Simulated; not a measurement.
# MgC23, r2SCAN: a self-consistent calculation at fixed positions

Program: an electronic-structure code (development build), plane waves with its own PAW datasets. The cell is a crystal's, with a point defect. It was generated, and needn't be a real material.

## Input

Lengths are in Å, energies in eV and positions fractional. Keys for the starting density, mixing and convergence are left out.

```yaml
crystal:
  lattice:
    - [0.0, 3.55756014, 3.55756014]
    - [3.55756014, 0.0, 3.55756014]
    - [5.33634021, 5.33634021, 0.0]
  atoms:
    - { symbol: Mg, position: [0.0, 0.0, 0.0] }
    - { symbol: C, position: [0.0, 0.0, 0.333333333] }
    - { symbol: C, position: [0.0, 0.0, 0.666666667] }
    - { symbol: C, position: [0.0, 0.5, 0.0] }
    - { symbol: C, position: [0.0, 0.5, 0.333333333] }
    - { symbol: C, position: [0.0, 0.5, 0.666666667] }
    - { symbol: C, position: [0.5, 0.0, 0.0] }
    - { symbol: C, position: [0.5, 0.0, 0.333333333] }
    - { symbol: C, position: [0.5, 0.0, 0.666666667] }
    - { symbol: C, position: [0.5, 0.5, 0.0] }
    - { symbol: C, position: [0.5, 0.5, 0.333333333] }
    - { symbol: C, position: [0.5, 0.5, 0.666666667] }
    - { symbol: C, position: [0.130841111, 0.130841111, 0.087227408], spin: 0.5 }
    - { symbol: C, position: [0.125, 0.125, 0.416666667] }
    - { symbol: C, position: [0.130841111, 0.130841111, 0.738317777], spin: 0.5 }
    - { symbol: C, position: [0.130841111, 0.607476666, 0.087227408], spin: 0.5 }
    - { symbol: C, position: [0.125, 0.625, 0.416666667] }
    - { symbol: C, position: [0.125, 0.625, 0.75] }
    - { symbol: C, position: [0.607476666, 0.130841111, 0.087227408], spin: 0.5 }
    - { symbol: C, position: [0.625, 0.125, 0.416666667] }
    - { symbol: C, position: [0.625, 0.125, 0.75] }
    - { symbol: C, position: [0.625, 0.625, 0.083333333] }
    - { symbol: C, position: [0.625, 0.625, 0.416666667] }
    - { symbol: C, position: [0.625, 0.625, 0.75] }
kpoints:
  mp_grid: { grid: [5, 5, 3], shift: [0.5, 0.5, 0.5] }
magnetization:
  spin_polarized: true
scf:
  occupations: { method: fermi_dirac, width: 0.0161 }
hamiltonian:
  pseudopotentials: { kind: paw }
  xc: r2scan
basis:
  ecutwfc: 500
```

## Result

- Free energy: -7695.7751 eV per cell, -320.6573 eV per atom (its zero depends on the PAW datasets)
- Energy extrapolated to zero smearing: -7695.7743 eV per cell
- Valence electrons: 102
- k-points at the start of the run: 24
- Spin: collinear
- Total spin moment of the cell: about 1.9 μB

Electrons near each atom are the smooth valence density's integral over a sphere (radii in Å: Mg 1.40, C 1.06). The spheres may overlap, only waves up to 11 Å⁻¹ are summed, and the values aren't ionic charges. The spin moments are the program's own, from other spheres that don't overlap.

| Atom | Electrons | Spin moment, μB |
|---|---|---|
| Mg 1 | 13.16 | 0.07 |
| C 2 | 4.76 | 0.01 |
| C 3 | 4.76 | 0.00 |
| C 4 | 4.78 | 0.01 |
| C 5 | 4.76 | 0.00 |
| C 6 | 4.76 | 0.00 |
| C 7 | 4.78 | 0.01 |
| C 8 | 4.76 | 0.00 |
| C 9 | 4.76 | 0.00 |
| C 10 | 4.78 | 0.01 |
| C 11 | 4.74 | 0.00 |
| C 12 | 4.74 | 0.00 |
| C 13 | 4.84 | 0.25 |
| C 14 | 4.73 | 0.07 |
| C 15 | 4.87 | 0.17 |
| C 16 | 4.84 | 0.23 |
| C 17 | 4.74 | 0.03 |
| C 18 | 4.74 | 0.01 |
| C 19 | 4.84 | 0.23 |
| C 20 | 4.74 | 0.03 |
| C 21 | 4.74 | 0.01 |
| C 22 | 4.74 | 0.02 |
| C 23 | 4.74 | 0.01 |
| C 24 | 4.74 | 0.01 |

Long-wave Fourier components of the smooth valence density, as its integral over the cell times exp(-iG·r), in electrons:

| h k l | d, Å | Re | Im |
|---|---|---|---|
| 0 0 1 | 6.162 | 5.31 | -0.22 |
| 1 1 1 | 4.357 | 4.95 | 0.36 |
| 0 1 1 | 4.108 | 4.70 | -0.08 |
| 1 0 1 | 4.108 | 4.70 | -0.08 |
| 0 1 0 | 4.108 | 4.97 | -0.58 |
| 1 0 0 | 4.108 | 4.97 | -0.58 |
| 1 1 2 | 3.558 | 4.83 | 0.53 |
| 1 1 0 | 3.558 | 4.39 | -0.02 |
| 0 0 2 | 3.081 | 4.74 | -0.69 |
| 0 1 2 | 2.989 | 4.24 | -0.04 |
| 0 1 -1 | 2.989 | 4.77 | -0.26 |
| 1 0 2 | 2.989 | 4.24 | -0.04 |
| 1 0 -1 | 2.989 | 4.77 | -0.26 |
| 1 1 3 | 2.516 | 4.85 | 0.01 |

This state isn't known to be the ground state.
